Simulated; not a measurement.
# Eu2Si2S8Cd2, a composed functional: a self-consistent calculation at fixed positions

Program: an electronic-structure code (development build), plane waves with its own PAW datasets. The cell is a known structure type with other elements put in, at an estimated volume. It was generated, and needn't be a real material.

## Input

Lengths are in Å, energies in eV and positions fractional. Keys for the starting density, mixing and convergence are left out.

```yaml
crystal:
  lattice:
    - [-10.448344, 0.0, 0.0]
    - [0.0, -5.16344, 3.242606]
    - [0.0, 5.16344, 3.242606]
  atoms:
    - { symbol: Eu, position: [0.5, 0.64195, 0.64195] }
    - { symbol: Eu, position: [0.0, 0.64195, 0.64195] }
    - { symbol: Si, position: [0.25, 0.93498, 0.37542] }
    - { symbol: Si, position: [0.75, 0.37542, 0.93498] }
    - { symbol: S, position: [0.25, 0.33542, 0.46238] }
    - { symbol: S, position: [0.75, 0.46238, 0.33542] }
    - { symbol: S, position: [0.42509, 0.71081, 0.17155] }
    - { symbol: S, position: [0.57491, 0.17155, 0.71081] }
    - { symbol: S, position: [0.07491, 0.71081, 0.17155] }
    - { symbol: S, position: [0.92509, 0.17155, 0.71081] }
    - { symbol: S, position: [0.75, 0.75185, 0.92877] }
    - { symbol: S, position: [0.25, 0.92877, 0.75185] }
    - { symbol: Cd, position: [0.25, 0.3709, 0.03446] }
    - { symbol: Cd, position: [0.75, 0.03446, 0.3709] }
kpoints:
  mp_grid: { grid: [2, 4, 4], shift: [0.0, 0.0, 0.0] }
magnetization:
  spin_polarized: false
scf:
  occupations: { method: fermi_dirac }
  lower_state_search: standard
hamiltonian:
  pseudopotentials: { kind: paw }
  xc: { exchange: r2scan, correlation: pbesol }
basis:
  ecutwfc: 500
```

## Result

- Free energy: -42690.2266 eV per cell, -3049.3019 eV per atom (its zero depends on the PAW datasets)
- Energy extrapolated to zero smearing: -42690.0636 eV per cell
- Valence electrons: 130
- k-points at the start of the run: 20 (the crystal's symmetry wasn't imposed)
- Spin: not polarised

Electrons near each atom are the smooth valence density's integral over a sphere (radii in Å: Eu 1.40, Si 1.40, S 1.32, Cd 1.40). The spheres may overlap, only waves up to 11 Å⁻¹ are summed, and the values aren't ionic charges.

| Atom | Electrons |
|---|---|
| Eu 1 | 14.63 |
| Eu 2 | 14.63 |
| Si 3 | 3.38 |
| Si 4 | 3.38 |
| S 5 | 5.37 |
| S 6 | 5.37 |
| S 7 | 5.35 |
| S 8 | 5.35 |
| S 9 | 5.35 |
| S 10 | 5.35 |
| S 11 | 5.40 |
| S 12 | 5.40 |
| Cd 13 | 18.66 |
| Cd 14 | 18.66 |

Long-wave Fourier components of the smooth valence density, as its integral over the cell times exp(-iG·r), in electrons:

| h k l | d, Å | Re | Im |
|---|---|---|---|
| 0 0 1 | 5.492 | -12.3 | 6.75 |
| 0 1 0 | 5.492 | -12.3 | 6.75 |
| 2 0 0 | 5.224 | -19.9 | 0.01 |
| 0 1 -1 | 5.163 | -2.76 | 0.00 |
| 1 0 1 | 4.861 | 3.90 | -21.2 |
| 1 0 -1 | 4.861 | -3.91 | -21.2 |
| 1 1 0 | 4.861 | -3.90 | 21.2 |
| 1 -1 0 | 4.861 | 3.91 | 21.2 |
| 1 1 -1 | 4.629 | -26.4 | 0.00 |
| 1 -1 1 | 4.629 | 26.4 | 0.00 |
| 2 0 1 | 3.785 | -16.1 | 31.8 |
| 2 0 -1 | 3.785 | -16.0 | -31.9 |
| 2 1 0 | 3.785 | -16.1 | 31.8 |
| 2 -1 0 | 3.785 | -16.0 | -31.9 |

This state isn't known to be the ground state.
